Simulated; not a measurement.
# Mg6Na2Ni2, a composed functional: a self-consistent calculation at fixed positions

Program: an electronic-structure code (development build), plane waves with its own PAW datasets. The cell is a known structure type with other elements put in, at an estimated volume. It was generated, and needn't be a real material.

## Input

Lengths are in Å, energies in eV and positions fractional. Keys for the starting density, mixing and convergence are left out.

```yaml
crystal:
  lattice:
    - [3.263774, 0.0, 0.0]
    - [1.631887, -5.424038, 0.0]
    - [0.0, 0.0, -7.982852]
  atoms:
    - { symbol: Mg, position: [0.9251, 0.1498, 0.75] }
    - { symbol: Mg, position: [0.0749, 0.8502, 0.25] }
    - { symbol: Mg, position: [0.6245, 0.751, 0.9431] }
    - { symbol: Mg, position: [0.3755, 0.249, 0.4431] }
    - { symbol: Mg, position: [0.3755, 0.249, 0.0569] }
    - { symbol: Mg, position: [0.6245, 0.751, 0.5569] }
    - { symbol: Na, position: [0.2558, 0.4884, 0.75] }
    - { symbol: Na, position: [0.7442, 0.5116, 0.25] }
    - { symbol: Ni, position: [0.0, 0.0, 0.0] }
    - { symbol: Ni, position: [0.0, 0.0, 0.5] }
kpoints:
  mp_grid: { grid: [4, 2, 2], shift: [0, 0, 0] }
magnetization:
  spin_polarized: false
scf:
  occupations: { method: fermi_dirac }
hamiltonian:
  pseudopotentials: { kind: paw }
  xc: { exchange: pbe, correlation: pbe, exx: { coeff: 0.449 } }
basis:
  ecutwfc: 420
```

## Result

The hybrid ran on the mesh above. Its free energy and density were then corrected to a 6×4×3 mesh, by adding the change that a PBE run showed between the two meshes.

- Free energy: -26184.6327 eV per cell, -2618.4633 eV per atom (its zero depends on the PAW datasets)
- Valence electrons: 114
- k-points at the start of the run: 12
- Spin: not polarised

Electrons near each atom are the smooth valence density's integral over a sphere (radii in Å: Mg 1.40, Na 1.40, Ni 1.38). The spheres may overlap, only waves up to 11 Å⁻¹ are summed, and the values aren't ionic charges.

| Atom | Electrons |
|---|---|
| Mg 1 | 9.61 |
| Mg 2 | 9.61 |
| Mg 3 | 9.56 |
| Mg 4 | 9.56 |
| Mg 5 | 9.56 |
| Mg 6 | 9.56 |
| Na 7 | 8.77 |
| Na 8 | 8.77 |
| Ni 9 | 18.36 |
| Ni 10 | 18.36 |

Long-wave Fourier components of the smooth valence density, as its integral over the cell times exp(-iG·r), in electrons:

| h k l | d, Å | Re | Im |
|---|---|---|---|
| 0 1 0 | 5.424 | 27.7 | 0.00 |
| 0 1 1 | 4.486 | 2.84 | 0.00 |
| 0 1 -1 | 4.486 | -2.84 | 0.00 |
| 0 0 2 | 3.991 | 24.4 | 0.00 |
| 0 1 2 | 3.215 | 33.7 | 0.00 |
| 0 1 -2 | 3.215 | 33.7 | 0.00 |
| 1 0 0 | 3.125 | 20.1 | 0.00 |
| 1 1 0 | 3.125 | 20.2 | 0.00 |
| 1 0 1 | 2.910 | -0.32 | 0.00 |
| 1 0 -1 | 2.910 | 0.32 | 0.00 |
| 1 1 1 | 2.910 | 0.33 | 0.00 |
| 1 1 -1 | 2.910 | -0.33 | 0.00 |
| 0 2 0 | 2.712 | 7.54 | 0.00 |
| 0 2 1 | 2.568 | 10.6 | 0.00 |

This state isn't known to be the ground state.
